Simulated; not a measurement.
# Cl12Os3, PBE: a self-consistent calculation at fixed positions

Program: an electronic-structure code (development build), plane waves with its own PAW datasets. The cell is a slab in vacuum. It was generated, and needn't be a real material.

## Input

Lengths are in Å, energies in eV and positions fractional. Keys for the starting density, mixing and convergence are left out.

```yaml
crystal:
  lattice:
    - [3.545544, 0.0, 0.0]
    - [-0.067721, -5.661683, 0.0]
    - [0.0, 0.0, 33.02001715]
  atoms:
    - { symbol: Cl, position: [0.498958, 0.786076, 0.29168084] }
    - { symbol: Cl, position: [0.52905, 0.751384, 0.46555796] }
    - { symbol: Cl, position: [0.436696, 0.708222, 0.64642182] }
    - { symbol: Cl, position: [0.516013, 0.172352, 0.40188311] }
    - { symbol: Cl, position: [0.532498, 0.094657, 0.57055474] }
    - { symbol: Cl, position: [0.475198, 0.07375, 0.74258039] }
    - { symbol: Os, position: [0.041053, 0.03213, 0.25741961] }
    - { symbol: Os, position: [0.948745, 0.943077, 0.44181307] }
    - { symbol: Os, position: [0.016631, 0.924004, 0.60412708] }
    - { symbol: Cl, position: [0.022028, 0.235365, 0.31477569] }
    - { symbol: Cl, position: [0.021759, 0.232872, 0.49025399] }
    - { symbol: Cl, position: [0.970496, 0.169496, 0.65586822] }
    - { symbol: Cl, position: [0.97941, 0.686286, 0.37770935] }
    - { symbol: Cl, position: [0.039756, 0.593458, 0.5514886] }
    - { symbol: Cl, position: [0.936783, 0.611424, 0.71923524] }
kpoints:
  mp_grid: { grid: [5, 3, 1], shift: [0.5, 0.0, 0.0] }
magnetization:
  spin_polarized: false
scf:
  occupations: { method: fermi_dirac }
  lower_state_search: "off"
hamiltonian:
  pseudopotentials: { kind: paw }
  xc: pbe
efield:
  axis: 3
  dipole_correction: true
basis:
  ecutwfc: 420
```

## Result

- Free energy: -47102.6386 eV per cell, -3140.1759 eV per atom (its zero depends on the PAW datasets)
- Energy extrapolated to zero smearing: -47102.2623 eV per cell
- Valence electrons: 132
- k-points at the start of the run: 8
- Spin: not polarised

Electrons near each atom are the smooth valence density's integral over a sphere (radii in Å: Cl 1.28, Os 1.40). The spheres may overlap, only waves up to 11 Å⁻¹ are summed, and the values aren't ionic charges.

| Atom | Electrons |
|---|---|
| Cl 1 | 6.10 |
| Cl 2 | 6.60 |
| Cl 3 | 6.14 |
| Cl 4 | 6.17 |
| Cl 5 | 6.32 |
| Cl 6 | 5.84 |
| Os 7 | 14.47 |
| Os 8 | 15.03 |
| Os 9 | 14.80 |
| Cl 10 | 6.21 |
| Cl 11 | 6.21 |
| Cl 12 | 6.20 |
| Cl 13 | 6.10 |
| Cl 14 | 6.12 |
| Cl 15 | 5.89 |

Long-wave Fourier components of the smooth valence density, as its integral over the cell times exp(-iG·r), in electrons:

| h k l | d, Å | Re | Im |
|---|---|---|---|
| 0 0 1 | 33.020 | -79.9 | -5.49 |
| 0 0 2 | 16.510 | -2.81 | -3.24 |
| 0 0 3 | 11.007 | 18.3 | 9.53 |
| 0 0 4 | 8.255 | 6.35 | 4.26 |
| 0 0 5 | 6.604 | 2.06 | -22.9 |
| 0 1 0 | 5.662 | 42.0 | 9.79 |
| 0 1 1 | 5.580 | -26.9 | -18.7 |
| 0 1 -1 | 5.580 | -19.0 | 0.57 |
| 0 0 6 | 5.503 | -29.4 | 23.1 |
| 0 1 2 | 5.356 | 0.16 | 3.72 |
| 0 1 -2 | 5.356 | -6.57 | 5.91 |
| 0 1 3 | 5.035 | 2.46 | 13.9 |
| 0 1 -3 | 5.035 | 1.23 | -8.99 |
| 0 0 7 | 4.717 | 22.1 | -10.1 |

This state isn't known to be the ground state.
